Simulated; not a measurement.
# S6Ga4, r2SCAN: a self-consistent calculation at fixed positions

Program: an electronic-structure code (development build), plane waves with its own PAW datasets. The cell is a crystal's, with a point defect. It was generated, and needn't be a real material.

## Input

Lengths are in Å, energies in eV and positions fractional. Keys for the starting density, mixing and convergence are left out.

```yaml
crystal:
  lattice:
    - [0.037437, 6.550592, -0.026772]
    - [5.609817, -3.242785, 0.045083]
    - [3.648731, 0.046423, -6.096976]
  atoms:
    - { symbol: S, position: [0.44239, 0.073631, 0.885481] }
    - { symbol: Ga, position: [0.634074, 0.080489, 0.361353] }
    - { symbol: Ga, position: [0.150805, 0.448462, 0.878485] }
    - { symbol: Ga, position: [0.300608, 0.481276, 0.323247] }
    - { symbol: S, position: [0.103543, 0.999361, 0.016969] }
    - { symbol: S, position: [0.919234, 0.005155, 0.510846] }
    - { symbol: S, position: [0.251651, 0.671154, 0.503771] }
    - { symbol: S, position: [0.39523, 0.656433, 0.985669] }
    - { symbol: S, position: [0.772917, 0.366896, 0.989433] }
    - { symbol: Ga, position: [0.568256, 0.364541, 0.486355] }
kpoints:
  mp_grid: { grid: [4, 4, 3], shift: [0.5, 0.0, 0.0] }
magnetization:
  spin_polarized: false
scf:
  occupations: { method: fermi_dirac }
  lower_state_search: "off"
hamiltonian:
  pseudopotentials: { kind: paw }
  xc: r2scan
total_charge: 2
basis:
  ecutwfc: 500
```

## Result

- Free energy: -20606.9689 eV per cell, -2060.6969 eV per atom (its zero depends on the PAW datasets)
- Energy extrapolated to zero smearing: -20606.8754 eV per cell
- Valence electrons: 86
- k-points at the start of the run: 24
- Spin: not polarised

Electrons near each atom are the smooth valence density's integral over a sphere (radii in Å: S 1.32, Ga 1.40). The spheres may overlap, only waves up to 11 Å⁻¹ are summed, and the values aren't ionic charges.

| Atom | Electrons |
|---|---|
| S 1 | 5.24 |
| Ga 2 | 12.11 |
| Ga 3 | 12.55 |
| Ga 4 | 12.35 |
| S 5 | 5.13 |
| S 6 | 5.06 |
| S 7 | 5.33 |
| S 8 | 5.73 |
| S 9 | 5.20 |
| Ga 10 | 11.75 |

Long-wave Fourier components of the smooth valence density, as its integral over the cell times exp(-iG·r), in electrons:

| h k l | d, Å | Re | Im |
|---|---|---|---|
| 0 0 1 | 6.117 | -7.41 | -8.38 |
| 1 0 0 | 5.441 | -14.0 | -11.7 |
| 1 -1 0 | 5.413 | -9.39 | 14.5 |
| 0 1 1 | 5.346 | -4.81 | 2.72 |
| 0 1 0 | 4.846 | -13.7 | -16.0 |
| 1 0 1 | 4.827 | 18.6 | -0.43 |
| 1 -1 -1 | 4.761 | -8.10 | 4.78 |
| 1 -1 1 | 3.590 | 1.36 | 3.83 |
| 1 0 -1 | 3.579 | 10.5 | -20.4 |
| 0 1 2 | 3.517 | 9.99 | -11.4 |
| 2 -1 0 | 3.275 | 25.4 | 1.64 |
| 1 1 1 | 3.272 | -2.54 | -25.2 |
| 1 -2 -1 | 3.239 | 4.71 | -30.0 |
| 0 1 -1 | 3.107 | 0.59 | 7.52 |

This state isn't known to be the ground state.
